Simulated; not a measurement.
# SmPb3, PBE: a self-consistent calculation at fixed positions

Program: an electronic-structure code (development build), plane waves with its own PAW datasets. The cell is a known structure type with other elements put in, then strained and with its atoms displaced. It was generated, and needn't be a real material.

## Input

Lengths are in Å, energies in eV and positions fractional. Keys for the starting density, mixing and convergence are left out.

```yaml
crystal:
  lattice:
    - [4.886702, -0.059246, -0.046862]
    - [-0.059246, 5.133487, -0.148385]
    - [-0.046862, -0.148385, 4.816762]
  atoms:
    - { symbol: Sm, position: [0.009054, 0.998469, 0.947899] }
    - { symbol: Pb, position: [0.045886, 0.510512, 0.504546] }
    - { symbol: Pb, position: [0.488494, 0.991887, 0.508231] }
    - { symbol: Pb, position: [0.506987, 0.477986, 0.967686] }
kpoints:
  mp_grid: { grid: [4, 4, 4], shift: [0.5, 0.5, 0.0] }
magnetization:
  spin_polarized: false
scf:
  occupations: { method: fermi_dirac }
  lower_state_search: "off"
hamiltonian:
  pseudopotentials: { kind: paw }
  xc: pbe
basis:
  ecutwfc: 420
```

## Result

- Free energy: -43960.5777 eV per cell, -10990.1444 eV per atom (its zero depends on the PAW datasets)
- Energy extrapolated to zero smearing: -43960.1672 eV per cell
- Valence electrons: 58
- k-points at the start of the run: 32
- Spin: not polarised

Electrons near each atom are the smooth valence density's integral over a sphere (radii in Å: Sm 1.40, Pb 1.40). The spheres may overlap, only waves up to 11 Å⁻¹ are summed, and the values aren't ionic charges.

| Atom | Electrons |
|---|---|
| Sm 1 | 13.69 |
| Pb 2 | 12.05 |
| Pb 3 | 12.06 |
| Pb 4 | 12.03 |

Long-wave Fourier components of the smooth valence density, as its integral over the cell times exp(-iG·r), in electrons:

| h k l | d, Å | Re | Im |
|---|---|---|---|
| 0 1 0 | 5.125 | 1.61 | -0.11 |
| 1 0 0 | 4.885 | 1.02 | -4.05 |
| 0 0 1 | 4.810 | 0.58 | 6.92 |
| 0 1 -1 | 3.617 | 0.79 | -3.88 |
| 1 -1 0 | 3.580 | 1.28 | -0.52 |
| 1 1 0 | 3.494 | 1.73 | 2.26 |
| 1 0 -1 | 3.463 | 0.93 | 1.63 |
| 0 1 1 | 3.407 | 1.03 | -0.39 |
| 1 0 1 | 3.393 | 1.33 | 4.05 |
| 1 -1 1 | 2.910 | 29.6 | 0.32 |
| 1 1 -1 | 2.904 | 28.9 | -4.93 |
| 1 -1 -1 | 2.836 | 27.9 | -6.62 |
| 1 1 1 | 2.755 | 27.1 | 2.14 |
| 0 2 0 | 2.563 | 25.6 | 1.65 |

This state isn't known to be the ground state.
